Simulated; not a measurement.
# AgCrSe2, HSE06: a self-consistent calculation at fixed positions

Program: an electronic-structure code (development build), plane waves with its own PAW datasets. The cell matches entry 1534300 of the Crystallography Open Database, at 0.991 times its volume per atom.

## Input

Lengths are in Å, energies in eV and positions fractional. Keys for the starting density, mixing and convergence are left out.

```yaml
crystal:
  lattice:
    - [1.83539224, 1.05966236, 7.05511417]
    - [-1.83539224, 1.05966236, 7.05511417]
    - [0.0, -2.11932473, 7.05511417]
  atoms:
    - { symbol: Ag, position: [0.148, 0.148, 0.148] }
    - { symbol: Cr, position: [0.0, 0.0, 0.0], spin: 3.0 }
    - { symbol: Se, position: [0.264, 0.264, 0.264] }
    - { symbol: Se, position: [0.725, 0.725, 0.725] }
kpoints:
  mp_grid: { grid: [6, 6, 6], shift: [0, 0, 0] }
magnetization:
  spin_polarized: true
scf:
  occupations: { method: fermi_dirac }
hamiltonian:
  pseudopotentials: { kind: paw }
  xc: hse06
basis:
  ecutwfc: 420
```

## Result

- Free energy: -21913.7682 eV per cell, -5478.4421 eV per atom (its zero depends on the PAW datasets)
- Energy extrapolated to zero smearing: -21913.7680 eV per cell
- Valence electrons: 65
- k-points at the start of the run: 32
- Spin: collinear
- Total spin moment of the cell: about 3.0 μB

Electrons near each atom are the smooth valence density's integral over a sphere (radii in Å: Ag 1.40, Cr 1.40, Se 1.40). The spheres may overlap, only waves up to 11 Å⁻¹ are summed, and the values aren't ionic charges. The spin moments are the program's own, from other spheres that don't overlap.

| Atom | Electrons | Spin moment, μB |
|---|---|---|
| Ag 1 | 18.00 | -0.01 |
| Cr 2 | 13.34 | 2.94 |
| Se 3 | 15.16 | -0.12 |
| Se 4 | 15.27 | -0.07 |

Long-wave Fourier components of the smooth valence density, as its integral over the cell times exp(-iG·r), in electrons:

| h k l | d, Å | Re | Im |
|---|---|---|---|
| 1 1 1 | 7.055 | 6.96 | -4.86 |
| 2 2 2 | 3.528 | 3.52 | 5.42 |
| 0 0 1 | 3.144 | 14.7 | -10.5 |
| 0 1 0 | 3.144 | 14.7 | -10.5 |
| 1 0 0 | 3.144 | 14.7 | -10.5 |
| 0 1 1 | 3.045 | -15.5 | -13.7 |
| 1 0 1 | 3.045 | -15.5 | -13.7 |
| 1 1 0 | 3.045 | -15.5 | -13.7 |
| 1 2 1 | 2.725 | 16.7 | 8.90 |
| 1 1 2 | 2.725 | 16.7 | 8.90 |
| 2 1 1 | 2.725 | 16.7 | 8.90 |
| 1 2 2 | 2.542 | -3.38 | 9.15 |
| 2 1 2 | 2.542 | -3.38 | 9.15 |
| 2 2 1 | 2.542 | -3.38 | 9.15 |

This state isn't known to be the ground state.
